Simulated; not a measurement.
# PbLi2SiS4, a composed functional: a self-consistent calculation at fixed positions

Program: an electronic-structure code (development build), plane waves with its own PAW datasets. The cell is a crystal's, with a point defect. It was generated, and needn't be a real material.

## Input

Lengths are in Å, energies in eV and positions fractional. Keys for the starting density, mixing and convergence are left out.

```yaml
crystal:
  lattice:
    - [-3.161786, 3.191383, 3.796025]
    - [3.198593, -3.408027, 4.007804]
    - [3.22157, 3.467812, -3.977048]
  atoms:
    - { symbol: Pb, position: [0.732151, 0.246468, 0.488745] }
    - { symbol: Li, position: [0.243795, 0.743399, 0.487166] }
    - { symbol: Li, position: [0.491409, 0.496148, 0.989447] }
    - { symbol: Si, position: [0.988866, 0.014456, 0.999379] }
    - { symbol: S, position: [0.349187, 0.346189, 0.380437] }
    - { symbol: S, position: [0.646317, 0.034295, 0.981293] }
    - { symbol: S, position: [0.976347, 0.983526, 0.633573] }
    - { symbol: S, position: [0.029542, 0.660059, 0.016509] }
kpoints:
  mp_grid: { grid: [4, 4, 4], shift: [0.5, 0.5, 0.0] }
magnetization:
  spin_polarized: false
scf:
  occupations: { method: methfessel_paxton, width: 0.0251 }
  lower_state_search: "off"
hamiltonian:
  pseudopotentials: { kind: paw }
  xc:
    exchange: { pbe: { weight: 1.0, kappa: 0.991, mu: 0.1658 } }
    correlation: pbe
total_charge: -2
basis:
  ecutwfc: 420
```

## Result

- Free energy: -16409.8980 eV per cell, -2051.2373 eV per atom (its zero depends on the PAW datasets)
- Energy extrapolated to zero smearing: -16409.8980 eV per cell
- Valence electrons: 50
- k-points at the start of the run: 32
- Spin: not polarised

Electrons near each atom are the smooth valence density's integral over a sphere (radii in Å: Pb 1.40, Li 1.40, Si 1.40, S 1.32). The spheres may overlap, only waves up to 11 Å⁻¹ are summed, and the values aren't ionic charges.

| Atom | Electrons |
|---|---|
| Pb 1 | 12.46 |
| Li 2 | 2.92 |
| Li 3 | 2.32 |
| Si 4 | 4.27 |
| S 5 | 5.68 |
| S 6 | 5.68 |
| S 7 | 5.56 |
| S 8 | 5.48 |

Long-wave Fourier components of the smooth valence density, as its integral over the cell times exp(-iG·r), in electrons:

| h k l | d, Å | Re | Im |
|---|---|---|---|
| 0 1 -1 | 5.203 | 3.96 | 7.86 |
| 0 1 0 | 4.980 | 4.27 | -9.15 |
| 1 0 -1 | 4.930 | 4.87 | -7.63 |
| 1 0 0 | 4.927 | 2.62 | 8.18 |
| 0 0 1 | 4.662 | -5.88 | -0.44 |
| 1 -1 0 | 4.576 | -6.05 | -0.74 |
| 1 1 -1 | 3.897 | -13.7 | -0.48 |
| 1 -1 1 | 3.325 | 3.95 | 1.72 |
| 1 -1 -1 | 3.210 | 5.24 | -0.30 |
| 1 1 -2 | 3.037 | 11.6 | 8.21 |
| 0 2 -1 | 3.036 | 11.1 | -9.28 |
| 1 1 0 | 2.946 | 11.2 | 9.02 |
| 2 0 -1 | 2.903 | 10.8 | -6.29 |
| 0 1 -2 | 2.822 | -3.62 | -0.91 |

This state isn't known to be the ground state.
